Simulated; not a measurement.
# Sc4Sn2Ni4, a composed functional +U: a self-consistent calculation at fixed positions

Program: an electronic-structure code (development build), plane waves with its own PAW datasets. The cell is disordered. It was generated, and needn't be a real material.

## Input

Lengths are in Å, energies in eV and positions fractional. Keys for the starting density, mixing and convergence are left out.

```yaml
crystal:
  lattice:
    - [5.659897, -2.408026, -0.008612]
    - [0.535617, 5.142998, -1.110803]
    - [1.235591, -0.225309, 5.844757]
  atoms:
    - { symbol: Sc, position: [0.343589, 0.133309, 0.265296] }
    - { symbol: Sc, position: [0.652494, 0.675203, 0.383434] }
    - { symbol: Sc, position: [0.166107, 0.550432, 0.171582] }
    - { symbol: Sc, position: [0.75783, 0.318675, 0.942953] }
    - { symbol: Sn, position: [0.011362, 0.88402, 0.985075] }
    - { symbol: Sn, position: [0.124665, 0.530337, 0.63359] }
    - { symbol: Ni, position: [0.689426, 0.204827, 0.495085] }
    - { symbol: Ni, position: [0.593152, 0.811488, 0.00222] }
    - { symbol: Ni, position: [0.419703, 0.398645, 0.775344] }
    - { symbol: Ni, position: [0.005287, 0.969039, 0.59644] }
kpoints:
  mp_grid: { grid: [3, 4, 3], shift: [0.5, 0.5, 0.5] }
magnetization:
  spin_polarized: false
scf:
  occupations: { method: fermi_dirac }
  lower_state_search: "off"
hamiltonian:
  pseudopotentials: { kind: paw }
  xc: { exchange: r2scan, correlation: pbesol }
  hubbard:
    projectors: all-electron-ortho-atomic
    sites: [{ species: Ni, l: d, u_eff: 6.38 }]
basis:
  ecutwfc: 500
```

## Result

- Free energy: -44059.0161 eV per cell, -4405.9016 eV per atom (its zero depends on the PAW datasets)
- Energy extrapolated to zero smearing: -44058.9034 eV per cell
- Valence electrons: 144
- k-points at the start of the run: 18
- Spin: not polarised

Electrons near each atom are the smooth valence density's integral over a sphere (radii in Å: Sc 1.40, Sn 1.40, Ni 1.38). The spheres may overlap, only waves up to 11 Å⁻¹ are summed, and the values aren't ionic charges.

| Atom | Electrons |
|---|---|
| Sc 1 | 9.67 |
| Sc 2 | 9.48 |
| Sc 3 | 9.69 |
| Sc 4 | 9.67 |
| Sn 5 | 12.65 |
| Sn 6 | 12.56 |
| Ni 7 | 17.64 |
| Ni 8 | 17.85 |
| Ni 9 | 17.81 |
| Ni 10 | 17.74 |

Eigenvalues of the Hubbard occupation matrices (for one spin):

- Ni 7 3d: 0.88 0.91 0.92 0.94 0.94
- Ni 8 3d: 0.88 0.91 0.92 0.93 0.94
- Ni 9 3d: 0.89 0.91 0.92 0.93 0.95
- Ni 10 3d: 0.90 0.91 0.93 0.93 0.94

Long-wave Fourier components of the smooth valence density, as its integral over the cell times exp(-iG·r), in electrons:

| h k l | d, Å | Re | Im |
|---|---|---|---|
| 1 0 0 | 5.825 | -3.18 | 7.96 |
| 0 0 1 | 5.764 | -1.92 | 14.9 |
| 0 1 0 | 4.989 | 0.89 | -1.35 |
| 1 0 1 | 4.444 | -8.07 | 4.03 |
| 1 -1 0 | 4.377 | 13.4 | 2.16 |
| 0 1 -1 | 4.145 | -11.9 | 28.8 |
| 1 -1 1 | 4.039 | 5.13 | 21.8 |
| 1 0 -1 | 3.821 | -13.6 | -8.34 |
| 0 1 1 | 3.485 | 4.71 | 12.5 |
| 1 1 0 | 3.388 | 16.7 | 25.8 |
| 1 -1 -1 | 3.112 | 5.63 | -5.61 |
| 1 1 -1 | 2.961 | 1.32 | -32.7 |
| 2 0 0 | 2.913 | 10.7 | -25.1 |
| 1 1 1 | 2.883 | -32.2 | 9.88 |

This state isn't known to be the ground state.
